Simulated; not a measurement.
# Pd2SmAl3, PBE: a self-consistent calculation at fixed positions

Program: an electronic-structure code (development build), plane waves with its own PAW datasets. The cell is strained, with displaced atoms. It was generated, and needn't be a real material.

## Input

Lengths are in Å, energies in eV and positions fractional. Keys for the starting density, mixing and convergence are left out.

```yaml
crystal:
  lattice:
    - [2.875455, 4.802541, -0.031343]
    - [-2.654314, 4.674865, 0.034872]
    - [-0.051372, 0.001581, 4.185599]
  atoms:
    - { symbol: Pd, position: [0.310597, 0.348637, 0.003931], spin: 1.0 }
    - { symbol: Pd, position: [0.713009, 0.632925, 0.022105], spin: 1.0 }
    - { symbol: Sm, position: [0.020563, 0.994054, 0.977338], spin: 5.0 }
    - { symbol: Al, position: [0.498276, 0.514715, 0.504194] }
    - { symbol: Al, position: [0.506298, 9.7e-05, 0.494182] }
    - { symbol: Al, position: [0.037731, 0.449602, 0.488848] }
kpoints:
  mp_grid: { grid: [4, 4, 4], shift: [0.0, 0.0, 0.5] }
magnetization:
  spin_polarized: true
scf:
  occupations: { method: fermi_dirac }
hamiltonian:
  pseudopotentials: { kind: paw }
  xc: pbe
basis:
  ecutwfc: 420
```

## Result

- Free energy: -23807.0461 eV per cell, -3967.8410 eV per atom (its zero depends on the PAW datasets)
- Energy extrapolated to zero smearing: -23806.8982 eV per cell
- Valence electrons: 61
- k-points at the start of the run: 32
- Spin: collinear
- Total spin moment of the cell: about 5.9 μB

Electrons near each atom are the smooth valence density's integral over a sphere (radii in Å: Pd 1.40, Sm 1.40, Al 1.40). The spheres may overlap, only waves up to 11 Å⁻¹ are summed, and the values aren't ionic charges. The spin moments are the program's own, from other spheres that don't overlap.

| Atom | Electrons | Spin moment, μB |
|---|---|---|
| Pd 1 | 17.51 | 0.00 |
| Pd 2 | 17.44 | 0.00 |
| Sm 3 | 13.74 | 5.52 |
| Al 4 | 2.23 | 0.00 |
| Al 5 | 2.24 | 0.00 |
| Al 6 | 2.41 | 0.00 |

Long-wave Fourier components of the smooth valence density, as its integral over the cell times exp(-iG·r), in electrons:

| h k l | d, Å | Re | Im |
|---|---|---|---|
| 1 0 0 | 4.871 | 1.36 | -1.29 |
| 1 1 0 | 4.735 | -6.14 | -1.06 |
| 0 1 0 | 4.678 | -8.15 | -0.99 |
| 0 0 1 | 4.185 | 35.7 | -0.85 |
| 1 0 -1 | 3.207 | 0.89 | -2.34 |
| 0 1 1 | 3.152 | -4.54 | 2.15 |
| 1 0 1 | 3.142 | 3.87 | 1.19 |
| 1 1 1 | 3.138 | -4.73 | 2.07 |
| 1 1 -1 | 3.133 | -2.70 | -2.92 |
| 0 1 -1 | 3.086 | -6.39 | -3.04 |
| 2 1 0 | 2.797 | 28.5 | -3.58 |
| 1 -1 0 | 2.762 | 27.6 | -3.76 |
| 1 2 0 | 2.688 | 28.5 | 0.64 |
| 2 0 0 | 2.436 | -8.53 | 0.47 |

This state isn't known to be the ground state. An open f shell has many self-consistent states, and a run often ends in a higher one.
